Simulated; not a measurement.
# I6Tl2Sn2, r2SCAN with spin-orbit coupling: a self-consistent calculation at fixed positions

Program: an electronic-structure code (development build), plane waves with its own PAW datasets. The cell is a known structure type with other elements put in, at an estimated volume. It was generated, and needn't be a real material.

## Input

Lengths are in Å, energies in eV and positions fractional. Keys for the starting density, mixing and convergence are left out.

```yaml
crystal:
  lattice:
    - [4.63261, 0.0, 0.0]
    - [2.316305, -7.454746, 0.0]
    - [0.0, 0.0, -11.876509]
  atoms:
    - { symbol: I, position: [0.9224, 0.1552, 0.75] }
    - { symbol: I, position: [0.0776, 0.8448, 0.25] }
    - { symbol: Tl, position: [0.2489, 0.5022, 0.75] }
    - { symbol: Tl, position: [0.7511, 0.4978, 0.25] }
    - { symbol: I, position: [0.6436, 0.7128, 0.9435] }
    - { symbol: I, position: [0.3564, 0.2872, 0.4435] }
    - { symbol: I, position: [0.3564, 0.2872, 0.0565] }
    - { symbol: I, position: [0.6436, 0.7128, 0.5565] }
    - { symbol: Sn, position: [0.0, 0.0, 0.0] }
    - { symbol: Sn, position: [0.0, 0.0, 0.5] }
kpoints:
  mp_grid: { grid: [4, 3, 2], shift: [0.5, 0.0, 0.0] }
magnetization:
  noncollinear: true
  spin_orbit: true
scf:
  occupations: { method: fermi_dirac }
hamiltonian:
  pseudopotentials: { kind: paw_fr }
  xc: r2scan
basis:
  ecutwfc: 500
```

## Result

- Free energy: -80010.2256 eV per cell, -8001.0226 eV per atom (its zero depends on the PAW datasets)
- Energy extrapolated to zero smearing: -80010.2255 eV per cell
- Valence electrons: 156
- k-points at the start of the run: 12
- Spin: spinor wavefunctions, with every site's spin moment under 0.01 μB

Electrons near each atom are the smooth valence density's integral over a sphere (radii in Å: I 1.40, Tl 1.40, Sn 1.40). The spheres may overlap, only waves up to 11 Å⁻¹ are summed, and the values aren't ionic charges.

| Atom | Electrons |
|---|---|
| I 1 | 15.09 |
| I 2 | 15.09 |
| Tl 3 | 11.13 |
| Tl 4 | 11.13 |
| I 5 | 15.08 |
| I 6 | 15.08 |
| I 7 | 15.08 |
| I 8 | 15.08 |
| Sn 9 | 11.92 |
| Sn 10 | 11.92 |

Long-wave Fourier components of the smooth valence density, as the integral over the cell of the density times exp(-iG·r), in electrons:

| h k l | d, Å | Re | Im |
|---|---|---|---|
| 0 1 0 | 7.455 | 5.03 | 0.00 |
| 0 1 1 | 6.314 | 4.21 | 0.00 |
| 0 1 -1 | 6.314 | -4.21 | 0.00 |
| 0 0 2 | 5.938 | 17.1 | 0.00 |
| 0 1 2 | 4.645 | 15.9 | 0.00 |
| 0 1 -2 | 4.645 | 15.9 | 0.00 |
| 1 0 0 | 4.424 | 11.4 | 0.00 |
| 1 1 0 | 4.424 | 11.4 | 0.00 |
| 1 0 1 | 4.146 | -7.72 | 0.00 |
| 1 0 -1 | 4.146 | 7.72 | 0.00 |
| 1 1 1 | 4.146 | 7.72 | 0.00 |
| 1 1 -1 | 4.146 | -7.72 | 0.00 |
| 0 2 0 | 3.727 | -15.8 | 0.00 |
| 0 2 1 | 3.556 | 29.1 | 0.00 |

This state isn't known to be the ground state.
